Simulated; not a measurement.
# TmB2Co3, a composed functional +U: a self-consistent calculation at fixed positions

Program: an electronic-structure code (development build), plane waves with its own PAW datasets. The cell is a known structure type with other elements put in, at an estimated volume. It was generated, and needn't be a real material.

## Input

Lengths are in Å, energies in eV and positions fractional. Keys for the starting density, mixing and convergence are left out.

```yaml
crystal:
  lattice:
    - [4.923566, 0.0, 0.0]
    - [-2.461783, 4.263937, 0.0]
    - [0.0, 0.0, 2.949444]
  atoms:
    - { symbol: Tm, position: [0.0, 0.0, 0.0] }
    - { symbol: B, position: [0.3333, 0.6667, 0.0] }
    - { symbol: B, position: [0.6666, 0.3333, 0.0] }
    - { symbol: Co, position: [0.5, 0.0, 0.5] }
    - { symbol: Co, position: [0.5, 0.5, 0.5] }
    - { symbol: Co, position: [0.0, 0.5, 0.5] }
kpoints:
  mp_grid: { grid: [4, 4, 6], shift: [0.0, 0.0, 0.5] }
magnetization:
  spin_polarized: false
scf:
  occupations: { method: fermi_dirac, width: 0.0746 }
hamiltonian:
  pseudopotentials: { kind: paw }
  xc: { exchange: r2scan, correlation: pbe }
  hubbard:
    projectors: all-electron-ortho-atomic
    sites:
      - { species: Co, l: d, u_eff: 6.52 }
      - { species: Tm, l: f, u_eff: 2.59 }
basis:
  ecutwfc: 500
```

## Result

- Free energy: -28611.8206 eV per cell, -4768.6368 eV per atom (its zero depends on the PAW datasets)
- Energy extrapolated to zero smearing: -28611.7741 eV per cell
- Valence electrons: 80
- k-points at the start of the run: 21
- Spin: not polarised

Electrons near each atom are the smooth valence density's integral over a sphere (radii in Å: Tm 1.40, B 1.15, Co 1.39). The spheres may overlap, only waves up to 11 Å⁻¹ are summed, and the values aren't ionic charges.

| Atom | Electrons |
|---|---|
| Tm 1 | 20.94 |
| B 2 | 3.18 |
| B 3 | 3.18 |
| Co 4 | 17.57 |
| Co 5 | 17.56 |
| Co 6 | 17.56 |

Eigenvalues of the Hubbard occupation matrices (for one spin):

- Tm 1 4f: 0.25 0.99 0.99 1.00 1.00 1.00 1.00
- Co 4 3d: 0.44 0.82 0.83 0.92 0.95
- Co 5 3d: 0.44 0.81 0.83 0.92 0.95
- Co 6 3d: 0.44 0.81 0.83 0.92 0.95

Long-wave Fourier components of the smooth valence density, as its integral over the cell times exp(-iG·r), in electrons:

| h k l | d, Å | Re | Im |
|---|---|---|---|
| 0 1 0 | 4.264 | 2.00 | 0.00 |
| 1 0 0 | 4.264 | 1.99 | 0.00 |
| 1 -1 0 | 4.264 | 1.99 | 0.00 |
| 0 0 1 | 2.949 | -19.6 | 0.00 |
| 1 1 0 | 2.462 | 4.28 | 0.00 |
| 1 -2 0 | 2.462 | 4.28 | 0.00 |
| 2 -1 0 | 2.462 | 4.27 | 0.00 |
| 0 1 1 | 2.426 | 24.0 | 0.00 |
| 0 1 -1 | 2.426 | 24.0 | 0.00 |
| 1 0 1 | 2.426 | 24.0 | 0.00 |
| 1 0 -1 | 2.426 | 24.0 | 0.00 |
| 1 -1 1 | 2.426 | 24.0 | 0.00 |
| 1 -1 -1 | 2.426 | 24.0 | 0.00 |
| 0 2 0 | 2.132 | 41.9 | 0.00 |

This state isn't known to be the ground state.
